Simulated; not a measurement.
# Ag4Ta2Se8Li2, r2SCAN: a self-consistent calculation at fixed positions

Program: an electronic-structure code (development build), plane waves with its own PAW datasets. The cell is a known structure type with other elements put in, at an estimated volume. It was generated, and needn't be a real material.

## Input

Lengths are in Å, energies in eV and positions fractional. Keys for the starting density, mixing and convergence are left out.

```yaml
crystal:
  lattice:
    - [-7.518344, 0.0, 0.0]
    - [0.0, 0.0, 5.516096]
    - [0.0, 9.146806, 2.758048]
  atoms:
    - { symbol: Ag, position: [0.75, 0.80683, 0.21514] }
    - { symbol: Ag, position: [0.25, 0.02197, 0.78486] }
    - { symbol: Ta, position: [0.75, 0.29605, 0.22026] }
    - { symbol: Ta, position: [0.25, 0.51631, 0.77974] }
    - { symbol: Se, position: [0.75, 0.43802, 0.42476] }
    - { symbol: Se, position: [0.25, 0.86278, 0.57524] }
    - { symbol: Li, position: [0.75, 0.83527, 0.63326] }
    - { symbol: Li, position: [0.25, 0.46853, 0.36674] }
    - { symbol: Se, position: [0.75, 0.64392, 0.0073] }
    - { symbol: Se, position: [0.25, 0.65122, 0.9927] }
    - { symbol: Ag, position: [0.0, 0.3881, 0.0] }
    - { symbol: Ag, position: [0.5, 0.3881, 0.0] }
    - { symbol: Se, position: [0.00584, 0.04716, 0.21884] }
    - { symbol: Se, position: [0.99416, 0.266, 0.78116] }
    - { symbol: Se, position: [0.49416, 0.04716, 0.21884] }
    - { symbol: Se, position: [0.50584, 0.266, 0.78116] }
kpoints:
  mp_grid: { grid: [3, 4, 2], shift: [0.5, 0.0, 0.0] }
magnetization:
  spin_polarized: false
scf:
  occupations: { method: methfessel_paxton, width: 0.0438 }
  lower_state_search: "off"
hamiltonian:
  pseudopotentials: { kind: paw }
  xc: r2scan
basis:
  ecutwfc: 500
```

## Result

- Free energy: -94543.4233 eV per cell, -5908.9640 eV per atom (its zero depends on the PAW datasets)
- Energy extrapolated to zero smearing: -94543.4233 eV per cell
- Valence electrons: 236
- k-points at the start of the run: 12
- Spin: not polarised

Electrons near each atom are the smooth valence density's integral over a sphere (radii in Å: Ag 1.40, Ta 1.40, Se 1.40, Li 1.40). The spheres may overlap, only waves up to 11 Å⁻¹ are summed, and the values aren't ionic charges.

| Atom | Electrons |
|---|---|
| Ag 1 | 18.67 |
| Ag 2 | 18.67 |
| Ta 3 | 11.76 |
| Ta 4 | 11.76 |
| Se 5 | 15.33 |
| Se 6 | 15.33 |
| Li 7 | 2.08 |
| Li 8 | 2.08 |
| Se 9 | 15.61 |
| Se 10 | 15.61 |
| Ag 11 | 18.70 |
| Ag 12 | 18.70 |
| Se 13 | 15.46 |
| Se 14 | 15.46 |
| Se 15 | 15.46 |
| Se 16 | 15.46 |

Long-wave Fourier components of the smooth valence density, as its integral over the cell times exp(-iG·r), in electrons:

| h k l | d, Å | Re | Im |
|---|---|---|---|
| 0 0 1 | 9.147 | 60.0 | 0.00 |
| 1 0 1 | 5.808 | 62.5 | 0.00 |
| 1 0 -1 | 5.808 | -62.5 | 0.00 |
| 0 1 0 | 5.281 | -13.7 | -23.7 |
| 0 1 1 | 5.281 | -13.7 | -23.7 |
| 0 0 2 | 4.573 | -22.0 | 0.00 |
| 1 1 0 | 4.322 | 7.06 | -22.7 |
| 1 1 1 | 4.322 | -7.06 | 22.7 |
| 1 -1 0 | 4.322 | -7.06 | -22.7 |
| 1 -1 -1 | 4.322 | 7.06 | 22.7 |
| 0 1 2 | 4.091 | -44.0 | 2.69 |
| 0 1 -1 | 4.091 | -44.0 | 2.69 |
| 1 0 2 | 3.907 | 3.60 | 0.00 |
| 1 0 -2 | 3.907 | -3.60 | 0.00 |

This state isn't known to be the ground state.
